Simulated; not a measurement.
# B4Mo4Co4, PBE: a self-consistent calculation at fixed positions

Program: an electronic-structure code (development build), plane waves with its own PAW datasets. The cell is strained, with displaced atoms. It was generated, and needn't be a real material.

## Input

Lengths are in Å, energies in eV and positions fractional. Keys for the starting density, mixing and convergence are left out.

```yaml
crystal:
  lattice:
    - [5.688542, -0.01327, 0.082655]
    - [-0.007481, 3.213279, 0.019758]
    - [0.095296, 0.040409, 6.48774]
  atoms:
    - { symbol: B, position: [0.783769, 0.267931, 0.583874] }
    - { symbol: B, position: [0.73355, 0.771408, 0.085689] }
    - { symbol: B, position: [0.276999, 0.225768, 0.899794] }
    - { symbol: B, position: [0.22012, 0.737595, 0.397638] }
    - { symbol: Mo, position: [0.025385, 0.219727, 0.183133] }
    - { symbol: Mo, position: [0.469544, 0.761692, 0.665587] }
    - { symbol: Mo, position: [0.532905, 0.275895, 0.329564] }
    - { symbol: Mo, position: [0.975976, 0.757813, 0.827274] }
    - { symbol: Co, position: [0.143297, 0.224606, 0.546926] }
    - { symbol: Co, position: [0.354732, 0.748287, 0.067865] }
    - { symbol: Co, position: [0.664318, 0.22332, 0.929524] }
    - { symbol: Co, position: [0.864948, 0.734753, 0.438003] }
kpoints:
  mp_grid: { grid: [3, 6, 3], shift: [0.5, 0.5, 0.0] }
magnetization:
  spin_polarized: false
scf:
  occupations: { method: fermi_dirac }
  lower_state_search: "off"
hamiltonian:
  pseudopotentials: { kind: paw }
  xc: pbe
basis:
  ecutwfc: 420
```

## Result

- Free energy: -40955.6902 eV per cell, -3412.9742 eV per atom (its zero depends on the PAW datasets)
- Energy extrapolated to zero smearing: -40955.5961 eV per cell
- Valence electrons: 136
- k-points at the start of the run: 27
- Spin: not polarised

Electrons near each atom are the smooth valence density's integral over a sphere (radii in Å: B 1.15, Mo 1.40, Co 1.39). The spheres may overlap, only waves up to 11 Å⁻¹ are summed, and the values aren't ionic charges.

| Atom | Electrons |
|---|---|
| B 1 | 3.41 |
| B 2 | 3.42 |
| B 3 | 3.19 |
| B 4 | 3.43 |
| Mo 5 | 13.10 |
| Mo 6 | 13.00 |
| Mo 7 | 13.04 |
| Mo 8 | 13.07 |
| Co 9 | 18.02 |
| Co 10 | 17.72 |
| Co 11 | 17.85 |
| Co 12 | 18.11 |

Long-wave Fourier components of the smooth valence density, as the integral over the cell of the density times exp(-iG·r), in electrons:

| h k l | d, Å | Re | Im |
|---|---|---|---|
| 0 0 1 | 6.485 | -2.42 | -1.76 |
| 1 0 0 | 5.687 | 2.94 | 0.62 |
| 1 0 1 | 4.339 | -16.7 | 0.86 |
| 1 0 -1 | 4.215 | -12.8 | 2.45 |
| 0 0 2 | 3.243 | 21.0 | 2.89 |
| 0 1 0 | 3.213 | 4.30 | 0.55 |
| 0 1 1 | 2.893 | -1.91 | 3.53 |
| 0 1 -1 | 2.865 | 6.95 | -1.61 |
| 1 0 2 | 2.853 | -25.2 | 2.38 |
| 2 0 0 | 2.843 | 9.08 | 1.21 |
| 1 -1 0 | 2.803 | -0.36 | -0.46 |
| 1 1 0 | 2.792 | 3.71 | -1.77 |
| 1 0 -2 | 2.782 | 28.3 | -3.58 |
| 2 0 1 | 2.632 | 3.50 | -0.18 |

This state isn't known to be the ground state. Spin polarisation was switched off, and a magnetic state may lie much lower.
